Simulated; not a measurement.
# Mn4Cl8, a composed functional: a self-consistent calculation at fixed positions

Program: an electronic-structure code (development build), plane waves with its own PAW datasets. The cell is a known structure type with other elements put in, at an estimated volume. It was generated, and needn't be a real material.

## Input

Lengths are in Å, energies in eV and positions fractional. Keys for the starting density, mixing and convergence are left out.

```yaml
crystal:
  lattice:
    - [5.90498186, 0.0, 0.0]
    - [0.0, 12.07570788, 0.0]
    - [0.0, 0.0, 3.73343903]
  atoms:
    - { symbol: Mn, position: [0.022, 0.136, 0.25] }
    - { symbol: Mn, position: [0.978, 0.864, 0.75] }
    - { symbol: Mn, position: [0.522, 0.364, 0.75] }
    - { symbol: Mn, position: [0.478, 0.636, 0.25] }
    - { symbol: Cl, position: [0.333, 0.275, 0.25] }
    - { symbol: Cl, position: [0.667, 0.725, 0.75] }
    - { symbol: Cl, position: [0.833, 0.225, 0.75] }
    - { symbol: Cl, position: [0.167, 0.775, 0.25] }
    - { symbol: Cl, position: [0.789, 0.967, 0.25] }
    - { symbol: Cl, position: [0.211, 0.033, 0.75] }
    - { symbol: Cl, position: [0.289, 0.533, 0.75] }
    - { symbol: Cl, position: [0.711, 0.467, 0.25] }
kpoints:
  mp_grid: { grid: [3, 2, 5], shift: [0.0, 0.0, 0.5] }
magnetization:
  spin_polarized: false
scf:
  occupations: { method: fermi_dirac }
  lower_state_search: "off"
hamiltonian:
  pseudopotentials: { kind: paw }
  xc: { exchange: { b88: 0.79, pbe: 0.21 }, correlation: lda }
basis:
  ecutwfc: 420
```

## Result

- Free energy: -24533.9320 eV per cell, -2044.4943 eV per atom (its zero depends on the PAW datasets)
- Energy extrapolated to zero smearing: -24533.5648 eV per cell
- Valence electrons: 116
- k-points at the start of the run: 12
- Spin: not polarised

Electrons near each atom are the smooth valence density's integral over a sphere (radii in Å: Mn 1.40, Cl 1.28). The spheres may overlap, only waves up to 11 Å⁻¹ are summed, and the values aren't ionic charges.

| Atom | Electrons |
|---|---|
| Mn 1 | 14.22 |
| Mn 2 | 14.22 |
| Mn 3 | 14.22 |
| Mn 4 | 14.22 |
| Cl 5 | 6.27 |
| Cl 6 | 6.27 |
| Cl 7 | 6.27 |
| Cl 8 | 6.27 |
| Cl 9 | 6.24 |
| Cl 10 | 6.24 |
| Cl 11 | 6.24 |
| Cl 12 | 6.24 |

Long-wave Fourier components of the smooth valence density, as its integral over the cell times exp(-iG·r), in electrons:

| h k l | d, Å | Re | Im |
|---|---|---|---|
| 0 2 0 | 6.038 | -8.16 | 0.00 |
| 1 1 0 | 5.305 | 40.8 | 0.00 |
| 1 -1 0 | 5.305 | 40.8 | 0.00 |
| 1 2 0 | 4.222 | -8.99 | 0.00 |
| 1 -2 0 | 4.222 | 8.99 | 0.00 |
| 1 3 0 | 3.326 | -36.8 | 0.00 |
| 1 -3 0 | 3.326 | -36.8 | 0.00 |
| 0 2 1 | 3.175 | -31.7 | 0.00 |
| 0 2 -1 | 3.175 | 31.7 | 0.00 |
| 1 0 1 | 3.156 | -4.39 | 0.00 |
| 1 0 -1 | 3.156 | 4.39 | 0.00 |
| 1 1 1 | 3.053 | -23.5 | 0.00 |
| 1 1 -1 | 3.053 | 23.5 | 0.00 |
| 1 -1 1 | 3.053 | 23.5 | 0.00 |

This state isn't known to be the ground state.
